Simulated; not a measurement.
# In2Sb4S7Br2, r2SCAN: a self-consistent calculation at fixed positions

Program: an electronic-structure code (development build), plane waves with its own PAW datasets. The cell is a crystal's, with a point defect. It was generated, and needn't be a real material.

## Input

Lengths are in Å, energies in eV and positions fractional. Keys for the starting density, mixing and convergence are left out.

```yaml
crystal:
  lattice:
    - [0.048702, 3.966601, 0.008111]
    - [9.939767, -1.856242, -0.20679]
    - [-4.129069, 1.906364, -10.369771]
  atoms:
    - { symbol: In, position: [0.362821, 0.124403, 0.436241] }
    - { symbol: In, position: [0.677022, 0.888371, 0.560813] }
    - { symbol: Sb, position: [0.026029, 0.3042, 0.2243] }
    - { symbol: Sb, position: [0.945008, 0.690715, 0.792637] }
    - { symbol: Sb, position: [0.724732, 0.303671, 0.891618] }
    - { symbol: Sb, position: [0.334121, 0.702771, 0.108318] }
    - { symbol: S, position: [0.203938, 0.06088, 0.647426] }
    - { symbol: S, position: [0.818936, 0.923088, 0.358081] }
    - { symbol: S, position: [0.295682, 0.515607, 0.875929] }
    - { symbol: S, position: [0.676081, 0.510652, 0.124029] }
    - { symbol: S, position: [0.104231, 0.156843, 0.965662] }
    - { symbol: S, position: [0.943777, 0.850584, 0.034837] }
    - { symbol: S, position: [0.439621, 0.121948, 0.208197] }
    - { symbol: Br, position: [0.872344, 0.318432, 0.517823] }
    - { symbol: Br, position: [0.127709, 0.664165, 0.469229] }
kpoints:
  mp_grid: { grid: [5, 2, 2], shift: [0.0, 0.0, 0.0] }
magnetization:
  spin_polarized: false
scf:
  occupations: { method: cold, width: 0.0468 }
  lower_state_search: "off"
hamiltonian:
  pseudopotentials: { kind: paw }
  xc: r2scan
basis:
  ecutwfc: 500
```

## Result

- Free energy: -49151.3169 eV per cell, -3276.7545 eV per atom (its zero depends on the PAW datasets)
- Energy extrapolated to zero smearing: -49151.3169 eV per cell
- Valence electrons: 142
- k-points at the start of the run: 12
- Spin: not polarised

Electrons near each atom are the smooth valence density's integral over a sphere (radii in Å: In 1.40, Sb 1.40, S 1.32, Br 1.40). The spheres may overlap, only waves up to 11 Å⁻¹ are summed, and the values aren't ionic charges.

| Atom | Electrons |
|---|---|
| In 1 | 11.35 |
| In 2 | 11.36 |
| Sb 3 | 12.79 |
| Sb 4 | 12.79 |
| Sb 5 | 12.77 |
| Sb 6 | 12.82 |
| S 7 | 5.29 |
| S 8 | 5.33 |
| S 9 | 5.21 |
| S 10 | 5.22 |
| S 11 | 5.13 |
| S 12 | 5.18 |
| S 13 | 5.25 |
| Br 14 | 6.13 |
| Br 15 | 6.06 |

Long-wave Fourier components of the smooth valence density, as its integral over the cell times exp(-iG·r), in electrons:

| h k l | d, Å | Re | Im |
|---|---|---|---|
| 0 0 1 | 10.456 | 6.01 | -6.32 |
| 0 1 0 | 9.324 | 2.74 | -3.39 |
| 0 1 -1 | 8.633 | -14.5 | 5.28 |
| 0 1 1 | 5.989 | -34.3 | -2.01 |
| 0 1 -2 | 5.454 | -5.82 | 7.12 |
| 0 0 2 | 5.228 | 10.1 | 1.32 |
| 0 2 -1 | 4.957 | -15.2 | -4.07 |
| 0 2 0 | 4.662 | -28.4 | -5.60 |
| 0 2 -2 | 4.317 | -0.26 | 6.38 |
| 0 1 2 | 3.998 | 27.1 | -0.76 |
| 1 0 0 | 3.885 | 12.0 | 1.59 |
| 1 -1 1 | 3.845 | 13.2 | 1.07 |
| 0 2 1 | 3.790 | -13.2 | 0.01 |
| 1 0 1 | 3.777 | -10.0 | 4.24 |

This state isn't known to be the ground state.
